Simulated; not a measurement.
# Li6Nd2Pb4, PBE: a self-consistent calculation at fixed positions

Program: an electronic-structure code (development build), plane waves with its own PAW datasets. The cell is a known structure type with other elements put in, at an estimated volume. It was generated, and needn't be a real material.

## Input

Lengths are in Å, energies in eV and positions fractional. Keys for the starting density, mixing and convergence are left out.

```yaml
crystal:
  lattice:
    - [2.30727852, 3.99632255, 7.3502551]
    - [-2.30727852, 3.99632255, 0.0]
    - [2.30727852, 3.99632255, -7.3502551]
  atoms:
    - { symbol: Li, position: [0.48715, 0.3334, 0.84615] }
    - { symbol: Li, position: [0.98715, 0.3334, 0.34615] }
    - { symbol: Li, position: [0.01285, 0.6666, 0.65385] }
    - { symbol: Li, position: [0.51285, 0.6666, 0.15385] }
    - { symbol: Li, position: [0.25, 0.0, 0.75] }
    - { symbol: Li, position: [0.75, 0.0, 0.25] }
    - { symbol: Nd, position: [0.0, 0.0, 0.0], spin: 3.0 }
    - { symbol: Nd, position: [0.5, 0.0, 0.5], spin: -3.0 }
    - { symbol: Pb, position: [0.29196, 0.3334, 0.04134] }
    - { symbol: Pb, position: [0.79196, 0.3334, 0.54134] }
    - { symbol: Pb, position: [0.20804, 0.6666, 0.45866] }
    - { symbol: Pb, position: [0.70804, 0.6666, 0.95866] }
kpoints:
  mp_grid: { grid: [3, 5, 3], shift: [0.0, 0.5, 0.0] }
magnetization:
  spin_polarized: true
scf:
  occupations: { method: methfessel_paxton, width: 0.0734 }
hamiltonian:
  pseudopotentials: { kind: paw }
  xc: pbe
basis:
  ecutwfc: 420
```

## Result

- Free energy: -63519.9424 eV per cell, -5293.3285 eV per atom (its zero depends on the PAW datasets)
- Energy extrapolated to zero smearing: -63519.9424 eV per cell
- Valence electrons: 102
- k-points at the start of the run: 23
- Spin: collinear
- Total spin moment of the cell: about 0.0 μB

Electrons near each atom are the smooth valence density's integral over a sphere (radii in Å: Li 1.40, Nd 1.40, Pb 1.40). The spheres may overlap, only waves up to 11 Å⁻¹ are summed, and the values aren't ionic charges. The spin moments are the program's own, from other spheres that don't overlap.

| Atom | Electrons | Spin moment, μB |
|---|---|---|
| Li 1 | 2.78 | 0.00 |
| Li 2 | 2.78 | 0.00 |
| Li 3 | 2.78 | 0.00 |
| Li 4 | 2.78 | 0.00 |
| Li 5 | 2.59 | 0.00 |
| Li 6 | 2.59 | 0.00 |
| Nd 7 | 11.54 | 3.36 |
| Nd 8 | 11.54 | -3.35 |
| Pb 9 | 12.18 | 0.01 |
| Pb 10 | 12.18 | -0.01 |
| Pb 11 | 12.18 | -0.01 |
| Pb 12 | 12.18 | 0.01 |

Long-wave Fourier components of the smooth valence density, as its integral over the cell times exp(-iG·r), in electrons:

| h k l | d, Å | Re | Im |
|---|---|---|---|
| 1 0 -1 | 7.350 | 11.7 | 0.00 |
| 0 1 0 | 3.996 | -1.80 | 0.00 |
| 1 0 1 | 3.996 | -1.73 | 0.00 |
| 1 1 1 | 3.996 | -1.75 | 0.00 |
| 2 0 -2 | 3.675 | -17.5 | 0.00 |
| 1 1 -1 | 3.511 | -10.5 | 0.00 |
| 1 -1 -1 | 3.511 | 38.9 | 0.00 |
| 0 0 2 | 3.511 | 38.8 | 0.00 |
| 2 0 0 | 3.511 | -10.5 | 0.00 |
| 0 1 2 | 3.511 | -10.5 | 0.00 |
| 2 1 0 | 3.511 | 38.9 | 0.00 |
| 2 1 -2 | 2.705 | 23.0 | 0.00 |
| 2 -1 -2 | 2.705 | 34.6 | 0.00 |
| 1 0 -3 | 2.705 | 34.6 | 0.00 |

This state isn't known to be the ground state. An open f shell has many self-consistent states, and a run often ends in a higher one.
